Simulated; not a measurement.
# Sb4Cu2Er2, PBE: a self-consistent calculation at fixed positions

Program: an electronic-structure code (development build), plane waves with its own PAW datasets. The cell is disordered. It was generated, and needn't be a real material.

## Input

Lengths are in Å, energies in eV and positions fractional. Keys for the starting density, mixing and convergence are left out.

```yaml
crystal:
  lattice:
    - [5.960018, -0.442677, 1.381058]
    - [0.75352, 5.964848, -0.189908]
    - [0.137366, -0.058718, 5.332301]
  atoms:
    - { symbol: Sb, position: [0.24538, 0.36699, 0.313018] }
    - { symbol: Sb, position: [0.940585, 0.044936, 0.434113] }
    - { symbol: Cu, position: [0.04281, 0.808397, 0.979858] }
    - { symbol: Cu, position: [0.426226, 0.565419, 0.87459] }
    - { symbol: Er, position: [0.755185, 0.510613, 0.359468] }
    - { symbol: Er, position: [0.632817, 0.092929, 0.970165] }
    - { symbol: Sb, position: [0.042796, 0.375734, 0.823514] }
    - { symbol: Sb, position: [0.340067, 0.803799, 0.356985] }
kpoints:
  mp_grid: { grid: [3, 3, 4], shift: [0.0, 0.0, 0.5] }
magnetization:
  spin_polarized: false
scf:
  occupations: { method: fermi_dirac }
  lower_state_search: "off"
hamiltonian:
  pseudopotentials: { kind: paw }
  xc: pbe
basis:
  ecutwfc: 420
```

## Result

- Free energy: -63359.8043 eV per cell, -7919.9755 eV per atom (its zero depends on the PAW datasets)
- Energy extrapolated to zero smearing: -63359.2425 eV per cell
- Valence electrons: 142
- k-points at the start of the run: 18
- Spin: not polarised

Electrons near each atom are the smooth valence density's integral over a sphere (radii in Å: Sb 1.40, Cu 1.40, Er 1.40). The spheres may overlap, only waves up to 11 Å⁻¹ are summed, and the values aren't ionic charges.

| Atom | Electrons |
|---|---|
| Sb 1 | 13.40 |
| Sb 2 | 13.30 |
| Cu 3 | 18.41 |
| Cu 4 | 18.44 |
| Er 5 | 20.08 |
| Er 6 | 20.06 |
| Sb 7 | 13.27 |
| Sb 8 | 13.24 |

Long-wave Fourier components of the smooth valence density, as its integral over the cell times exp(-iG·r), in electrons:

| h k l | d, Å | Re | Im |
|---|---|---|---|
| 0 1 0 | 6.002 | -14.2 | 4.09 |
| 1 0 0 | 5.929 | 6.67 | -1.16 |
| 0 0 1 | 5.157 | 17.7 | -11.3 |
| 1 0 1 | 4.495 | -4.42 | -3.75 |
| 1 1 0 | 4.338 | 21.8 | 8.00 |
| 1 -1 0 | 4.107 | -3.52 | 9.79 |
| 0 1 -1 | 4.015 | 5.18 | 7.08 |
| 0 1 1 | 3.815 | 9.55 | 4.46 |
| 1 -1 1 | 3.604 | -30.3 | -1.48 |
| 1 1 1 | 3.591 | -8.13 | 41.6 |
| 1 0 -1 | 3.479 | -10.2 | -1.34 |
| 1 1 -1 | 3.102 | 17.2 | 31.9 |
| 0 2 0 | 3.001 | 18.9 | 2.33 |
| 2 0 0 | 2.964 | 6.88 | -0.15 |

This state isn't known to be the ground state.
